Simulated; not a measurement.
# SeBi2Te2, BLYP: a self-consistent calculation at fixed positions

Program: an electronic-structure code (development build), plane waves with its own PAW datasets. The cell is a known structure type with other elements put in, at an estimated volume. It was generated, and needn't be a real material.

## Input

Lengths are in Å, energies in eV and positions fractional. Keys for the starting density, mixing and convergence are left out.

```yaml
crystal:
  lattice:
    - [0.906548, -4.234074, 0.0]
    - [0.906548, -2.019986, -3.721166]
    - [9.434455, 4.234074, 0.0]
  atoms:
    - { symbol: Se, position: [0.0, 0.0, 0.0] }
    - { symbol: Bi, position: [0.784, 0.608, 0.176] }
    - { symbol: Bi, position: [0.216, 0.392, 0.824] }
    - { symbol: Te, position: [0.576, 0.212, 0.364] }
    - { symbol: Te, position: [0.424, 0.788, 0.636] }
kpoints:
  mp_grid: { grid: [5, 5, 2], shift: [0.5, 0.0, 0.5] }
magnetization:
  spin_polarized: false
scf:
  occupations: { method: gaussian, width: 0.0468 }
  lower_state_search: "off"
hamiltonian:
  pseudopotentials: { kind: paw }
  xc: blyp
basis:
  ecutwfc: 420
```

## Result

- Free energy: -44326.3509 eV per cell, -8865.2702 eV per atom (its zero depends on the PAW datasets)
- Energy extrapolated to zero smearing: -44326.3509 eV per cell
- Valence electrons: 78
- k-points at the start of the run: 15
- Spin: not polarised

Electrons near each atom are the smooth valence density's integral over a sphere (radii in Å: Se 1.40, Bi 1.40, Te 1.40). The spheres may overlap, only waves up to 11 Å⁻¹ are summed, and the values aren't ionic charges.

| Atom | Electrons |
|---|---|
| Se 1 | 15.00 |
| Bi 2 | 12.69 |
| Bi 3 | 12.69 |
| Te 4 | 14.04 |
| Te 5 | 14.04 |

Long-wave Fourier components of the smooth valence density, as its integral over the cell times exp(-iG·r), in electrons:

| h k l | d, Å | Re | Im |
|---|---|---|---|
| 0 0 1 | 10.034 | 8.01 | 0.00 |
| 0 0 2 | 5.017 | -3.57 | 0.00 |
| 1 1 0 | 3.721 | 2.67 | 0.00 |
| 0 1 0 | 3.721 | 2.67 | 0.00 |
| 1 0 -1 | 3.721 | 2.67 | 0.00 |
| 1 1 -1 | 3.639 | -3.19 | 0.00 |
| 0 1 1 | 3.639 | -3.19 | 0.00 |
| 1 0 0 | 3.639 | -3.19 | 0.00 |
| 0 1 -1 | 3.356 | 7.66 | 0.00 |
| 1 1 1 | 3.356 | 7.66 | 0.00 |
| 1 0 -2 | 3.356 | 7.67 | 0.00 |
| 0 0 3 | 3.345 | 11.7 | 0.00 |
| 0 1 2 | 3.183 | 45.8 | 0.00 |
| 1 1 -2 | 3.183 | 45.8 | 0.00 |

This state isn't known to be the ground state.
